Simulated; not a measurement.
# DyRu2Si2, PBE +U: a self-consistent calculation at fixed positions

Program: an electronic-structure code (development build), plane waves with its own PAW datasets. The cell is strained, with displaced atoms. It was generated, and needn't be a real material.

## Input

Lengths are in Å, energies in eV and positions fractional. Keys for the starting density, mixing and convergence are left out.

```yaml
crystal:
  lattice:
    - [0.086011, 4.110895, -0.101263]
    - [4.077996, 0.086011, -0.001321]
    - [2.083506, 2.213664, -4.815148]
  atoms:
    - { symbol: Dy, position: [0.024667, 0.939394, 0.001638], spin: 5.0 }
    - { symbol: Ru, position: [0.73451, 0.191244, 0.556819], spin: -2.0 }
    - { symbol: Ru, position: [0.317796, 0.738098, 0.467447], spin: 2.0 }
    - { symbol: Si, position: [0.343892, 0.334854, 0.254402], spin: 0.0 }
    - { symbol: Si, position: [0.673001, 0.616254, 0.675236], spin: 0.0 }
kpoints:
  mp_grid: { grid: [5, 5, 4], shift: [0.5, 0.0, 0.5] }
magnetization:
  spin_polarized: true
scf:
  occupations: { method: fermi_dirac }
hamiltonian:
  pseudopotentials: { kind: paw }
  xc: pbe
  hubbard:
    projectors: all-electron-ortho-atomic
    sites:
      - { species: Dy, l: f, u_eff: 4.82 }
      - { species: Ru, l: d, u_eff: 3.44 }
basis:
  ecutwfc: 420
```

## Result

- Free energy: -23629.9960 eV per cell, -4725.9992 eV per atom (its zero depends on the PAW datasets)
- Energy extrapolated to zero smearing: -23629.9646 eV per cell
- Valence electrons: 60
- k-points at the start of the run: 50
- Spin: collinear
- Total spin moment of the cell: about 5.1 μB

Electrons near each atom are the smooth valence density's integral over a sphere (radii in Å: Dy 1.40, Ru 1.40, Si 1.40). The spheres may overlap, only waves up to 11 Å⁻¹ are summed, and the values aren't ionic charges. The spin moments are the program's own, from other spheres that don't overlap.

| Atom | Electrons | Spin moment, μB |
|---|---|---|
| Dy 1 | 17.74 | 5.02 |
| Ru 2 | 15.92 | -0.02 |
| Ru 3 | 15.82 | -0.01 |
| Si 4 | 3.92 | 0.00 |
| Si 5 | 4.84 | 0.00 |

Long-wave Fourier components of the smooth valence density, as its integral over the cell times exp(-iG·r), in electrons:

| h k l | d, Å | Re | Im |
|---|---|---|---|
| 0 0 1 | 4.760 | -10.1 | 1.50 |
| 1 0 1 | 3.838 | 11.3 | -2.76 |
| 0 1 0 | 3.748 | 14.5 | 5.77 |
| 0 1 1 | 3.745 | 14.5 | 4.90 |
| 1 0 0 | 3.704 | 6.40 | -1.12 |
| 1 1 1 | 2.955 | -5.13 | 3.76 |
| 1 -1 0 | 2.833 | -4.98 | 0.50 |
| 1 0 2 | 2.572 | 16.5 | -3.04 |
| 1 1 2 | 2.550 | 26.7 | 0.56 |
| 0 1 -1 | 2.505 | 4.60 | 2.14 |
| 0 1 2 | 2.503 | 4.50 | 3.91 |
| 1 1 0 | 2.472 | 24.5 | 3.12 |
| 1 -1 1 | 2.472 | 22.9 | -12.4 |
| 1 0 -1 | 2.453 | 19.4 | -2.53 |

This state isn't known to be the ground state. An open f shell has many self-consistent states, and a run often ends in a higher one.
